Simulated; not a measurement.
# Os2Sb4AuNaBa4O8, a composed functional: a self-consistent calculation at fixed positions

Program: an electronic-structure code (development build), plane waves with its own PAW datasets. The cell is a stack of two films. It was generated, and needn't be a real material.

## Input

Lengths are in Å, energies in eV and positions fractional. Keys for the starting density, mixing and convergence are left out.

```yaml
crystal:
  lattice:
    - [6.065246, -0.001596, 0.010789]
    - [0.001698, -6.5929, -0.044323]
    - [0.021135, 0.08162, 11.905865]
  atoms:
    - { symbol: Os, position: [0.59069, 0.369385, 0.217398] }
    - { symbol: Os, position: [0.095265, 0.90086, 0.063689] }
    - { symbol: Sb, position: [0.39943, 0.720963, 0.229533] }
    - { symbol: Sb, position: [0.792382, 0.027741, 0.221673] }
    - { symbol: Sb, position: [0.916686, 0.512359, 0.080937] }
    - { symbol: Sb, position: [0.268165, 0.221245, 0.07344] }
    - { symbol: Au, position: [0.676686, 0.59939, 0.412088] }
    - { symbol: Na, position: [0.195935, 0.126925, 0.403774] }
    - { symbol: Ba, position: [0.197793, 0.604725, 0.887726] }
    - { symbol: Ba, position: [0.705999, 0.143055, 0.878526] }
    - { symbol: Ba, position: [0.705571, 0.12467, 0.548498] }
    - { symbol: Ba, position: [0.194021, 0.641974, 0.55641] }
    - { symbol: O, position: [0.19409, 0.116681, 0.595874] }
    - { symbol: O, position: [0.664539, 0.61132, 0.840869] }
    - { symbol: O, position: [0.201425, 0.147028, 0.724874] }
    - { symbol: O, position: [0.726286, 0.621979, 0.727805] }
    - { symbol: O, position: [0.939806, 0.86307, 0.404335] }
    - { symbol: O, position: [0.458262, 0.866715, 0.409612] }
    - { symbol: O, position: [0.465018, 0.368837, 0.408969] }
    - { symbol: O, position: [0.932275, 0.390046, 0.411008] }
kpoints:
  mp_grid: { grid: [3, 3, 2], shift: [0.0, 0.5, 0.5] }
magnetization:
  spin_polarized: false
scf:
  occupations: { method: gaussian, width: 0.014 }
  lower_state_search: "off"
hamiltonian:
  pseudopotentials: { kind: paw }
  xc: { exchange: { b88: 0.4, rpw86: 0.6 }, correlation: vwn5 }
basis:
  ecutwfc: 420
```

## Result

- Free energy: -93065.8918 eV per cell, -4653.2946 eV per atom (its zero depends on the PAW datasets)
- Energy extrapolated to zero smearing: -93065.8904 eV per cell
- Valence electrons: 208
- k-points at the start of the run: 9
- Spin: not polarised

Electrons near each atom are the smooth valence density's integral over a sphere (radii in Å: Os 1.40, Sb 1.40, Au 1.40, Na 1.40, Ba 1.40, O 0.95). The spheres may overlap, only waves up to 11 Å⁻¹ are summed, and the values aren't ionic charges.

| Atom | Electrons |
|---|---|
| Os 1 | 14.78 |
| Os 2 | 14.95 |
| Sb 3 | 13.05 |
| Sb 4 | 13.07 |
| Sb 5 | 13.24 |
| Sb 6 | 13.41 |
| Au 7 | 17.96 |
| Na 8 | 8.43 |
| Ba 9 | 7.47 |
| Ba 10 | 7.31 |
| Ba 11 | 7.34 |
| Ba 12 | 7.30 |
| O 13 | 5.56 |
| O 14 | 5.70 |
| O 15 | 5.49 |
| O 16 | 5.67 |
| O 17 | 5.51 |
| O 18 | 5.58 |
| O 19 | 5.62 |
| O 20 | 5.55 |

Long-wave Fourier components of the smooth valence density, as its integral over the cell times exp(-iG·r), in electrons:

| h k l | d, Å | Re | Im |
|---|---|---|---|
| 0 0 1 | 11.905 | -2.72 | -52.2 |
| 0 1 0 | 6.592 | -8.52 | -0.14 |
| 1 0 0 | 6.065 | -1.63 | 6.89 |
| 0 0 2 | 5.952 | 8.85 | 0.89 |
| 0 1 -1 | 5.801 | 0.05 | -4.95 |
| 0 1 1 | 5.734 | 2.04 | -2.10 |
| 1 0 1 | 5.412 | 25.5 | 0.18 |
| 1 0 -1 | 5.396 | 7.24 | -21.9 |
| 1 1 0 | 4.465 | 11.2 | -20.0 |
| 1 -1 0 | 4.462 | 22.0 | -22.5 |
| 0 1 -2 | 4.448 | 14.2 | 11.9 |
| 0 1 2 | 4.388 | -12.1 | -15.6 |
| 1 0 2 | 4.256 | 5.46 | -35.4 |
| 1 0 -2 | 4.241 | 45.4 | -0.93 |

This state isn't known to be the ground state.
